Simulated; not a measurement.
# SrGaHSi, PBE: a self-consistent calculation at fixed positions

Program: an electronic-structure code (development build), plane waves with its own PAW datasets. The cell is strained, with displaced atoms. It was generated, and needn't be a real material.

## Input

Lengths are in Å, energies in eV and positions fractional. Keys for the starting density, mixing and convergence are left out.

```yaml
crystal:
  lattice:
    - [1.998434, 3.498121, -0.001247]
    - [-2.041147, 3.522781, -0.006521]
    - [0.0063, -0.005357, 4.838201]
  atoms:
    - { symbol: Sr, position: [0.002945, 0.992861, 0.011251] }
    - { symbol: Ga, position: [0.707547, 0.658181, 0.530773] }
    - { symbol: H, position: [0.644934, 0.641663, 0.877212] }
    - { symbol: Si, position: [0.255024, 0.369008, 0.450231] }
kpoints:
  mp_grid: { grid: [5, 5, 4], shift: [0.5, 0.0, 0.5] }
magnetization:
  spin_polarized: false
scf:
  occupations: { method: fermi_dirac, width: 0.0344 }
  lower_state_search: "off"
hamiltonian:
  pseudopotentials: { kind: paw }
  xc: pbe
basis:
  ecutwfc: 420
```

## Result

- Free energy: -7978.8534 eV per cell, -1994.7134 eV per atom (its zero depends on the PAW datasets)
- Energy extrapolated to zero smearing: -7978.8534 eV per cell
- Valence electrons: 28
- k-points at the start of the run: 50
- Spin: not polarised

Electrons near each atom are the smooth valence density's integral over a sphere (radii in Å: Sr 1.40, Ga 1.40, H 0.66, Si 1.40). The spheres may overlap, only waves up to 11 Å⁻¹ are summed, and the values aren't ionic charges.

| Atom | Electrons |
|---|---|
| Sr 1 | 8.11 |
| Ga 2 | 12.57 |
| H 3 | 0.70 |
| Si 4 | 3.80 |

Long-wave Fourier components of the smooth valence density, as its integral over the cell times exp(-iG·r), in electrons:

| h k l | d, Å | Re | Im |
|---|---|---|---|
| 0 0 1 | 4.838 | -5.59 | 1.43 |
| 0 1 0 | 3.520 | -1.57 | 7.89 |
| 1 1 0 | 3.510 | -2.45 | -6.81 |
| 1 0 0 | 3.483 | 2.34 | 8.30 |
| 0 1 -1 | 2.851 | 11.4 | -4.71 |
| 1 1 -1 | 2.844 | 8.64 | 6.77 |
| 0 1 1 | 2.842 | 7.31 | -7.32 |
| 1 1 1 | 2.838 | 12.5 | 4.14 |
| 1 0 1 | 2.828 | 3.89 | -8.15 |
| 1 0 -1 | 2.825 | 8.52 | -6.08 |
| 0 0 2 | 2.419 | 11.1 | -2.61 |
| 1 2 0 | 2.036 | 9.82 | -0.66 |
| 1 -1 0 | 2.020 | 9.36 | -2.27 |
| 2 1 0 | 2.014 | 8.92 | -2.85 |

This state isn't known to be the ground state.
